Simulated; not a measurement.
# ScOsCoSi2, r2SCAN +U with spin-orbit coupling: a self-consistent calculation at fixed positions

Program: an electronic-structure code (development build), plane waves with its own PAW datasets. The cell is a crystal's, with a point defect. It was generated, and needn't be a real material.

## Input

Lengths are in Å, energies in eV and positions fractional. Keys for the starting density, mixing and convergence are left out.

```yaml
crystal:
  lattice:
    - [0.002068, 3.829082, 0.010066]
    - [3.822987, 0.002068, -0.00086]
    - [1.913626, 1.902722, -4.870765]
  atoms:
    - { symbol: Sc, position: [0.037691, 0.941948, 0.013962] }
    - { symbol: Os, position: [0.678746, 0.346025, 0.492949], spin: 2, spin_axis: [0.34366, 0.3417, -0.87472] }
    - { symbol: Co, position: [0.246857, 0.777186, 0.488135], spin: 3, spin_axis: [0.34366, 0.3417, -0.87472] }
    - { symbol: Si, position: [0.381398, 0.382629, 0.249541] }
    - { symbol: Si, position: [0.624659, 0.607502, 0.799637] }
kpoints:
  mp_grid: { grid: [5, 5, 4], shift: [0.0, 0.5, 0.5] }
magnetization:
  noncollinear: true
  spin_orbit: true
scf:
  occupations: { method: gaussian, width: 0.0446 }
hamiltonian:
  pseudopotentials: { kind: paw_fr }
  xc: r2scan
  hubbard:
    projectors: all-electron-ortho-atomic
    sites:
      - { species: Co, l: d, u_eff: 6.66 }
      - { species: Os, l: d, u_eff: 1.02 }
basis:
  ecutwfc: 500
```

## Result

- Free energy: -19917.0401 eV per cell, -3983.4080 eV per atom (its zero depends on the PAW datasets)
- Energy extrapolated to zero smearing: -19917.0390 eV per cell
- Valence electrons: 52
- k-points at the start of the run: 100
- Spin: spinor wavefunctions
- Total spin moment of the cell: about (0.7, 0.7, -1.8) μB

Electrons near each atom are the smooth valence density's integral over a sphere (radii in Å: Sc 1.40, Os 1.40, Co 1.39, Si 1.40). The spheres may overlap, only waves up to 11 Å⁻¹ are summed, and the values aren't ionic charges. The spin moments are the program's own, under a smooth weight round each atom that overlaps its neighbours', so an atom can show some of a neighbour's spin and they needn't add up to the total.

| Atom | Electrons | Spin moment (x, y, z), μB |
|---|---|---|
| Sc 1 | 9.64 | 0.00, 0.00, -0.01 |
| Os 2 | 15.63 | 0.06, 0.06, -0.16 |
| Co 3 | 17.23 | 0.62, 0.62, -1.59 |
| Si 4 | 4.86 | 0.02, 0.02, -0.04 |
| Si 5 | 4.13 | 0.00, 0.00, 0.00 |

Eigenvalues of the Hubbard occupation matrices (spin and orbital together):

- Os 2 5d: 0.64 0.69 0.70 0.71 0.74 0.76 0.79 0.80 0.81 0.84
- Co 3 3d: 0.06 0.09 0.87 0.92 0.94 0.94 0.96 0.96 0.97 0.98

Long-wave Fourier components of the smooth valence density, as its integral over the cell times exp(-iG·r), in electrons:

| h k l | d, Å | Re | Im |
|---|---|---|---|
| 0 0 1 | 4.875 | -18.4 | -2.58 |
| 1 0 0 | 3.571 | 0.18 | -5.64 |
| 0 1 1 | 3.560 | 8.80 | -2.12 |
| 0 1 0 | 3.559 | 0.35 | 7.16 |
| 1 0 1 | 3.558 | 8.07 | 2.28 |
| 1 1 1 | 2.707 | -12.7 | 1.81 |
| 1 -1 0 | 2.704 | -9.40 | -12.8 |
| 1 0 -1 | 2.484 | 9.29 | 3.86 |
| 0 1 2 | 2.477 | 2.37 | 5.84 |
| 0 1 -1 | 2.476 | 6.87 | -2.77 |
| 1 0 2 | 2.471 | 3.37 | -7.25 |
| 0 0 2 | 2.438 | 22.3 | 1.76 |
| 1 1 0 | 2.370 | 22.6 | -2.03 |
| 1 -1 -1 | 2.369 | 18.9 | 4.66 |

This state isn't known to be the ground state.
